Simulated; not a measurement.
# Mo2P2N10, PBE: a self-consistent calculation at fixed positions

Program: an electronic-structure code (development build), plane waves with its own PAW datasets. The cell is a known structure type with other elements put in, then strained and with its atoms displaced. It was generated, and needn't be a real material.

## Input

Lengths are in Å, energies in eV and positions fractional. Keys for the starting density, mixing and convergence are left out.

```yaml
crystal:
  lattice:
    - [3.722568, 3.659655, 0.033903]
    - [3.817318, -3.756921, -0.023183]
    - [3.514124, -0.096215, -6.615712]
  atoms:
    - { symbol: Mo, position: [0.748655, 0.263244, 0.488298] }
    - { symbol: Mo, position: [0.267438, 0.758984, 0.991277] }
    - { symbol: P, position: [0.834975, 0.617957, 0.767264] }
    - { symbol: P, position: [0.649007, 0.853184, 0.272137] }
    - { symbol: "N", position: [0.093122, 0.395285, 0.278407] }
    - { symbol: "N", position: [0.422819, 0.059768, 0.783807] }
    - { symbol: "N", position: [0.926709, 0.874524, 0.576579] }
    - { symbol: "N", position: [0.893635, 0.922476, 0.079964] }
    - { symbol: "N", position: [0.06306, 0.539782, 0.880088] }
    - { symbol: "N", position: [0.57734, 0.104644, 0.345707] }
    - { symbol: "N", position: [0.781347, 0.382916, 0.74365] }
    - { symbol: "N", position: [0.394718, 0.805526, 0.200678] }
    - { symbol: "N", position: [0.563299, 0.549752, 0.942072] }
    - { symbol: "N", position: [0.530688, 0.568289, 0.438255] }
kpoints:
  mp_grid: { grid: [4, 4, 3], shift: [0.0, 0.0, 0.0] }
magnetization:
  spin_polarized: false
scf:
  occupations: { method: fermi_dirac }
  lower_state_search: "off"
hamiltonian:
  pseudopotentials: { kind: paw }
  xc: pbe
basis:
  ecutwfc: 420
```

## Result

- Free energy: -15247.3312 eV per cell, -1089.0951 eV per atom (its zero depends on the PAW datasets)
- Energy extrapolated to zero smearing: -15247.1851 eV per cell
- Valence electrons: 88
- k-points at the start of the run: 26
- Spin: not polarised

Electrons near each atom are the smooth valence density's integral over a sphere (radii in Å: Mo 1.40, P 1.39, N 1.02). The spheres may overlap, only waves up to 11 Å⁻¹ are summed, and the values aren't ionic charges.

| Atom | Electrons |
|---|---|
| Mo 1 | 12.97 |
| Mo 2 | 13.48 |
| P 3 | 9.46 |
| P 4 | 8.39 |
| N 5 | 4.60 |
| N 6 | 4.81 |
| N 7 | 4.93 |
| N 8 | 5.01 |
| N 9 | 4.80 |
| N 10 | 4.93 |
| N 11 | 5.15 |
| N 12 | 4.87 |
| N 13 | 5.10 |
| N 14 | 5.02 |

Long-wave Fourier components of the smooth valence density, as its integral over the cell times exp(-iG·r), in electrons:

| h k l | d, Å | Re | Im |
|---|---|---|---|
| 0 0 1 | 6.620 | 2.05 | -0.82 |
| 0 1 0 | 4.994 | -3.74 | 8.30 |
| 0 1 1 | 4.934 | -0.03 | 16.0 |
| 1 0 0 | 4.918 | -5.04 | 9.99 |
| 1 0 1 | 4.790 | -1.33 | -16.6 |
| 1 1 1 | 3.766 | 1.06 | -3.06 |
| 1 -1 0 | 3.707 | -19.4 | -0.08 |
| 1 0 -1 | 3.435 | 3.95 | -23.4 |
| 0 1 -1 | 3.435 | -2.47 | 24.5 |
| 0 1 2 | 3.377 | 4.12 | -5.05 |
| 1 1 0 | 3.332 | 12.3 | -2.14 |
| 0 0 2 | 3.310 | 7.61 | 9.39 |
| 1 0 2 | 3.307 | 1.44 | -6.97 |
| 1 -1 -1 | 3.256 | -15.4 | 2.40 |

This state isn't known to be the ground state.
